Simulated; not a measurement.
# O8P2Sc2, PBE: a self-consistent calculation at fixed positions

Program: an electronic-structure code (development build), plane waves with its own PAW datasets. The cell is strained, with displaced atoms. It was generated, and needn't be a real material.

## Input

Lengths are in Å, energies in eV and positions fractional. Keys for the starting density, mixing and convergence are left out.

```yaml
crystal:
  lattice:
    - [-3.246637, 3.274626, 2.876267]
    - [3.256362, -3.291659, 2.906635]
    - [3.245389, 3.290411, -2.895598]
  atoms:
    - { symbol: O, position: [0.534421, 0.334466, 0.188297] }
    - { symbol: O, position: [0.12586, 0.456418, 0.317353] }
    - { symbol: O, position: [0.102579, 0.360245, 0.79744] }
    - { symbol: O, position: [0.107483, 0.780369, 0.711437] }
    - { symbol: O, position: [0.211372, 0.923083, 0.352133] }
    - { symbol: O, position: [0.663064, 0.458965, 0.791828] }
    - { symbol: O, position: [0.596996, 0.90624, 0.699961] }
    - { symbol: O, position: [0.635568, 0.830349, 0.173193] }
    - { symbol: P, position: [0.491554, 0.492776, 0.981934] }
    - { symbol: P, position: [0.237243, 0.764705, 0.515376] }
    - { symbol: Sc, position: [0.984595, 0.951219, 0.984222] }
    - { symbol: Sc, position: [0.73569, 0.228532, 0.502267] }
kpoints:
  mp_grid: { grid: [4, 4, 4], shift: [0.0, 0.0, 0.0] }
magnetization:
  spin_polarized: false
scf:
  occupations: { method: fermi_dirac }
  lower_state_search: "off"
hamiltonian:
  pseudopotentials: { kind: paw }
  xc: pbe
basis:
  ecutwfc: 420
```

## Result

- Free energy: -10333.0242 eV per cell, -861.0853 eV per atom (its zero depends on the PAW datasets)
- Energy extrapolated to zero smearing: -10333.0242 eV per cell
- Valence electrons: 80
- k-points at the start of the run: 36
- Spin: not polarised

Electrons near each atom are the smooth valence density's integral over a sphere (radii in Å: O 0.95, P 1.39, Sc 1.40). The spheres may overlap, only waves up to 11 Å⁻¹ are summed, and the values aren't ionic charges.

| Atom | Electrons |
|---|---|
| O 1 | 5.81 |
| O 2 | 6.02 |
| O 3 | 5.79 |
| O 4 | 6.10 |
| O 5 | 6.07 |
| O 6 | 5.92 |
| O 7 | 5.89 |
| O 8 | 5.96 |
| P 9 | 8.33 |
| P 10 | 11.34 |
| Sc 11 | 9.85 |
| Sc 12 | 10.28 |

Long-wave Fourier components of the smooth valence density, as the integral over the cell of the density times exp(-iG·r), in electrons:

| h k l | d, Å | Re | Im |
|---|---|---|---|
| 1 -1 0 | 4.620 | -3.87 | -1.78 |
| 0 0 1 | 4.619 | -1.05 | 3.19 |
| 0 1 -1 | 4.352 | 1.61 | 4.56 |
| 0 1 0 | 4.328 | 2.55 | 0.95 |
| 1 0 0 | 4.327 | 2.35 | 3.09 |
| 1 0 -1 | 4.314 | 4.65 | -2.73 |
| 1 -1 1 | 3.283 | 20.7 | -2.05 |
| 1 -1 -1 | 3.251 | 21.0 | 1.77 |
| 1 1 -1 | 2.891 | -3.68 | -0.01 |
| 1 -2 1 | 2.621 | 0.19 | -5.13 |
| 0 1 -2 | 2.617 | 4.41 | 0.56 |
| 1 0 1 | 2.610 | -2.22 | 5.66 |
| 1 -2 0 | 2.608 | 1.28 | -4.10 |
| 2 -1 0 | 2.607 | -2.50 | 2.14 |

This state isn't known to be the ground state.
